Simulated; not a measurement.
# K2Cl4Zn, PBEsol: a self-consistent calculation at fixed positions

Program: an electronic-structure code (development build), plane waves with its own PAW datasets. The cell is a crystal's, with a point defect. It was generated, and needn't be a real material.

## Input

Lengths are in Å, energies in eV and positions fractional. Keys for the starting density, mixing and convergence are left out.

```yaml
crystal:
  lattice:
    - [0.017201, 4.591436, -0.059098]
    - [4.641597, 0.017201, -0.047566]
    - [2.406228, 2.399774, -7.550585]
  atoms:
    - { symbol: K, position: [0.361729, 0.340872, 0.297402] }
    - { symbol: K, position: [0.63777, 0.635415, 0.710648] }
    - { symbol: Cl, position: [0.987072, 0.508885, 0.003943] }
    - { symbol: Cl, position: [0.493611, 0.001122, 0.001893] }
    - { symbol: Cl, position: [0.016226, 0.006722, 0.988572] }
    - { symbol: Zn, position: [0.14953, 0.14935, 0.694746] }
    - { symbol: Cl, position: [0.846578, 0.848234, 0.305077] }
kpoints:
  mp_grid: { grid: [4, 4, 3], shift: [0.5, 0.5, 0.0] }
magnetization:
  spin_polarized: false
scf:
  occupations: { method: fermi_dirac }
  lower_state_search: "off"
hamiltonian:
  pseudopotentials: { kind: paw }
  xc: pbesol
total_charge: 1
basis:
  ecutwfc: 420
```

## Result

- Free energy: -10564.3531 eV per cell, -1509.1933 eV per atom (its zero depends on the PAW datasets)
- Energy extrapolated to zero smearing: -10564.3073 eV per cell
- Valence electrons: 57
- k-points at the start of the run: 24
- Spin: not polarised

Electrons near each atom are the smooth valence density's integral over a sphere (radii in Å: K 1.40, Cl 1.28, Zn 1.40). The spheres may overlap, only waves up to 11 Å⁻¹ are summed, and the values aren't ionic charges.

| Atom | Electrons |
|---|---|
| K 1 | 7.83 |
| K 2 | 7.84 |
| Cl 3 | 6.21 |
| Cl 4 | 6.23 |
| Cl 5 | 6.40 |
| Zn 6 | 11.07 |
| Cl 7 | 6.14 |

Long-wave Fourier components of the smooth valence density, as its integral over the cell times exp(-iG·r), in electrons:

| h k l | d, Å | Re | Im |
|---|---|---|---|
| 0 0 1 | 7.494 | 8.50 | 4.73 |
| 0 1 1 | 4.459 | 5.34 | 4.07 |
| 1 0 1 | 4.421 | 5.97 | 4.21 |
| 0 1 0 | 4.408 | 5.76 | -4.36 |
| 1 0 0 | 4.358 | 5.01 | -4.08 |
| 0 0 2 | 3.747 | -7.67 | -1.99 |
| 0 1 2 | 3.435 | 1.59 | 2.11 |
| 1 0 2 | 3.424 | 1.82 | 0.83 |
| 0 1 -1 | 3.366 | 1.59 | -0.75 |
| 1 0 -1 | 3.338 | 1.28 | -1.68 |
| 1 1 1 | 3.275 | 19.5 | 0.56 |
| 1 -1 0 | 3.252 | 19.5 | -1.67 |
| 1 1 2 | 3.038 | -11.3 | 4.51 |
| 1 -1 1 | 2.987 | -10.8 | 4.53 |

This state isn't known to be the ground state.
